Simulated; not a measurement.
# STi, ωPBEh: a self-consistent calculation at fixed positions

Program: an electronic-structure code (development build), plane waves with its own PAW datasets. The cell is a known structure type with other elements put in, then strained and with its atoms displaced. It was generated, and needn't be a real material.

## Input

Lengths are in Å, energies in eV and positions fractional. Keys for the starting density, mixing and convergence are left out.

```yaml
crystal:
  lattice:
    - [0.009389, 2.615626, 2.56714]
    - [2.583304, 0.045072, 2.531458]
    - [2.60534, 2.601979, 0.023037]
  atoms:
    - { symbol: S, position: [0.447805, 0.547017, 0.47126], spin: 0.0 }
    - { symbol: Ti, position: [0.072961, 0.969067, 0.896229], spin: 1.0 }
kpoints:
  mp_grid: { grid: [6, 6, 6], shift: [0, 0, 0] }
magnetization:
  spin_polarized: true
scf:
  occupations: { method: gaussian, width: 0.0122 }
hamiltonian:
  pseudopotentials: { kind: paw }
  xc: wpbeh
basis:
  ecutwfc: 420
```

## Result

- Free energy: -3405.2724 eV per cell, -1702.6362 eV per atom (its zero depends on the PAW datasets)
- Energy extrapolated to zero smearing: -3405.2724 eV per cell
- Valence electrons: 18
- k-points at the start of the run: 112
- Spin: collinear
- Total spin moment of the cell: about 2.0 μB

Electrons near each atom are the smooth valence density's integral over a sphere (radii in Å: S 1.32, Ti 1.40). The spheres may overlap, only waves up to 11 Å⁻¹ are summed, and the values aren't ionic charges. The spin moments are the program's own, from other spheres that don't overlap.

| Atom | Electrons | Spin moment, μB |
|---|---|---|
| S 1 | 5.68 | 0.02 |
| Ti 2 | 11.06 | 1.30 |

Long-wave Fourier components of the smooth valence density, as its integral over the cell times exp(-iG·r), in electrons:

| h k l | d, Å | Re | Im |
|---|---|---|---|
| 1 1 1 | 2.998 | 4.15 | 2.21 |
| 1 0 0 | 2.984 | 4.06 | -4.21 |
| 0 0 1 | 2.962 | 3.16 | 3.99 |
| 0 1 0 | 2.929 | 4.60 | 2.20 |
| 0 1 1 | 2.590 | 6.21 | 4.59 |
| 1 0 1 | 2.586 | 8.09 | 2.21 |
| 1 1 0 | 2.537 | 8.07 | -1.61 |
| 1 1 2 | 1.841 | 2.61 | 3.85 |
| 2 1 1 | 1.832 | 4.84 | -0.06 |
| 1 -1 0 | 1.819 | 3.85 | -2.38 |
| 1 0 -1 | 1.817 | 2.38 | -3.82 |
| 1 2 1 | 1.808 | 3.91 | 2.25 |
| 0 1 -1 | 1.790 | 4.09 | -2.02 |
| 2 1 2 | 1.571 | 2.74 | 1.86 |

This state isn't known to be the ground state. A hybrid can settle in a wrong state on a partly filled d or f shell, so these values are doubtful.
